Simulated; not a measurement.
# Br4Cu4S4Hg3Cd, a composed functional: a self-consistent calculation at fixed positions

Program: an electronic-structure code (development build), plane waves with its own PAW datasets. The cell is a crystal's, with a point defect. It was generated, and needn't be a real material.

## Input

Lengths are in Å, energies in eV and positions fractional. Keys for the starting density, mixing and convergence are left out.

```yaml
crystal:
  lattice:
    - [10.197886, 0.057451, 0.030781]
    - [0.024285, 4.300826, -0.004]
    - [0.027929, -0.008586, 9.259824]
  atoms:
    - { symbol: Br, position: [0.236801, 0.052088, 0.459825] }
    - { symbol: Br, position: [0.747195, 0.011915, 0.559642] }
    - { symbol: Cu, position: [0.104947, 0.010351, 0.223477] }
    - { symbol: Cu, position: [0.431356, 0.964727, 0.206009] }
    - { symbol: Cu, position: [0.586259, 0.990532, 0.784434] }
    - { symbol: Cu, position: [0.900346, 0.020748, 0.791569] }
    - { symbol: Br, position: [0.243974, 0.019105, 0.025746] }
    - { symbol: Br, position: [0.736685, 0.996758, 0.96274] }
    - { symbol: S, position: [0.00357, 0.510687, 0.787973] }
    - { symbol: S, position: [0.484307, 0.479256, 0.772402] }
    - { symbol: S, position: [0.506831, 0.499241, 0.217075] }
    - { symbol: S, position: [0.003423, 0.499781, 0.223576] }
    - { symbol: Hg, position: [0.245487, 0.520462, 0.791126] }
    - { symbol: Hg, position: [0.756122, 0.496838, 0.217293] }
    - { symbol: Hg, position: [0.998565, 0.532146, 0.511413] }
    - { symbol: Cd, position: [0.5145, 0.51577, 0.52375] }
kpoints:
  mp_grid: { grid: [2, 4, 2], shift: [0.5, 0.0, 0.0] }
magnetization:
  spin_polarized: false
scf:
  occupations: { method: gaussian, width: 0.2112 }
  lower_state_search: "off"
hamiltonian:
  pseudopotentials: { kind: paw }
  xc: { exchange: slater, correlation: lda }
total_charge: -2
basis:
  ecutwfc: 420
```

## Result

- Free energy: -89149.1345 eV per cell, -5571.8209 eV per atom (its zero depends on the PAW datasets)
- Energy extrapolated to zero smearing: -89149.0554 eV per cell
- Valence electrons: 210
- k-points at the start of the run: 8
- Spin: not polarised

Electrons near each atom are the smooth valence density's integral over a sphere (radii in Å: Br 1.40, Cu 1.40, S 1.32, Hg 1.40, Cd 1.40). The spheres may overlap, only waves up to 11 Å⁻¹ are summed, and the values aren't ionic charges.

| Atom | Electrons |
|---|---|
| Br 1 | 6.07 |
| Br 2 | 6.08 |
| Cu 3 | 18.59 |
| Cu 4 | 18.55 |
| Cu 5 | 18.66 |
| Cu 6 | 18.60 |
| Br 7 | 6.19 |
| Br 8 | 6.26 |
| S 9 | 5.32 |
| S 10 | 5.44 |
| S 11 | 5.35 |
| S 12 | 5.28 |
| Hg 13 | 18.62 |
| Hg 14 | 18.58 |
| Hg 15 | 18.58 |
| Cd 16 | 18.73 |

Long-wave Fourier components of the smooth valence density, as its integral over the cell times exp(-iG·r), in electrons:

| h k l | d, Å | Re | Im |
|---|---|---|---|
| 1 0 0 | 10.197 | -1.55 | 2.65 |
| 0 0 1 | 9.260 | -7.68 | 4.97 |
| 1 0 1 | 6.876 | -9.39 | -3.12 |
| 1 0 -1 | 6.835 | 5.86 | -0.55 |
| 2 0 0 | 5.099 | 26.5 | -7.10 |
| 0 0 2 | 4.630 | -55.8 | -4.79 |
| 2 0 1 | 4.478 | -32.8 | 4.99 |
| 2 0 -1 | 4.455 | -26.1 | 3.23 |
| 0 1 0 | 4.301 | 4.64 | 5.29 |
| 1 0 2 | 4.225 | 2.13 | 7.34 |
| 1 0 -2 | 4.206 | 0.20 | -8.23 |
| 1 1 0 | 3.979 | -0.70 | -4.30 |
| 1 -1 0 | 3.947 | -4.60 | 4.59 |
| 0 1 -1 | 3.903 | 34.4 | -0.51 |

This state isn't known to be the ground state.
